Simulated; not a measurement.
# Fe2As2Mn2, a composed functional: a self-consistent calculation at fixed positions

Program: an electronic-structure code (development build), plane waves with its own PAW datasets. The cell is disordered. It was generated, and needn't be a real material.

## Input

Lengths are in Å, energies in eV and positions fractional. Keys for the starting density, mixing and convergence are left out.

```yaml
crystal:
  lattice:
    - [4.216592, 0.196389, -0.63455]
    - [0.871814, 4.442934, -0.938353]
    - [-0.222597, -0.097623, 4.806618]
  atoms:
    - { symbol: Fe, position: [0.514356, 0.239655, 0.292062] }
    - { symbol: Fe, position: [0.008454, 0.140647, 0.963728] }
    - { symbol: As, position: [0.416616, 0.313163, 0.796232] }
    - { symbol: As, position: [0.098479, 0.020328, 0.460493] }
    - { symbol: Mn, position: [0.948693, 0.548747, 0.42082] }
    - { symbol: Mn, position: [0.750844, 0.694282, 0.919147] }
kpoints:
  mp_grid: { grid: [5, 4, 4], shift: [0.0, 0.0, 0.5] }
magnetization:
  spin_polarized: false
scf:
  occupations: { method: fermi_dirac }
  lower_state_search: "off"
hamiltonian:
  pseudopotentials: { kind: paw }
  xc:
    exchange: { pbe: { weight: 1.0, kappa: 0.941, mu: 0.2183 } }
    correlation: { pbe: { weight: 1.0, beta: 0.0882 } }
basis:
  ecutwfc: 420
```

## Result

- Free energy: -26448.9508 eV per cell, -4408.1585 eV per atom (its zero depends on the PAW datasets)
- Energy extrapolated to zero smearing: -26448.7494 eV per cell
- Valence electrons: 92
- k-points at the start of the run: 40
- Spin: not polarised

Electrons near each atom are the smooth valence density's integral over a sphere (radii in Å: Fe 1.40, As 1.40, Mn 1.40). The spheres may overlap, only waves up to 11 Å⁻¹ are summed, and the values aren't ionic charges.

| Atom | Electrons |
|---|---|
| Fe 1 | 15.85 |
| Fe 2 | 15.98 |
| As 3 | 14.48 |
| As 4 | 14.49 |
| Mn 5 | 14.73 |
| Mn 6 | 14.38 |

Long-wave Fourier components of the smooth valence density, as its integral over the cell times exp(-iG·r), in electrons:

| h k l | d, Å | Re | Im |
|---|---|---|---|
| 0 0 1 | 4.634 | 1.27 | -1.29 |
| 0 1 0 | 4.383 | 0.60 | -21.2 |
| 1 0 0 | 4.078 | 11.0 | 3.69 |
| 0 1 -1 | 3.538 | 5.75 | 1.10 |
| 1 1 0 | 3.392 | -7.51 | 1.78 |
| 1 0 -1 | 3.306 | -6.31 | 11.6 |
| 1 1 -1 | 3.169 | -4.04 | -4.01 |
| 0 1 1 | 2.919 | -1.97 | -3.47 |
| 1 0 1 | 2.864 | -3.75 | 7.95 |
| 1 -1 0 | 2.697 | 22.3 | -21.7 |
| 1 1 1 | 2.444 | 2.94 | -6.15 |
| 1 -1 1 | 2.354 | 6.97 | 28.5 |
| 0 0 2 | 2.317 | 9.85 | 31.9 |
| 1 -1 -1 | 2.309 | 22.4 | -1.17 |

This state isn't known to be the ground state.
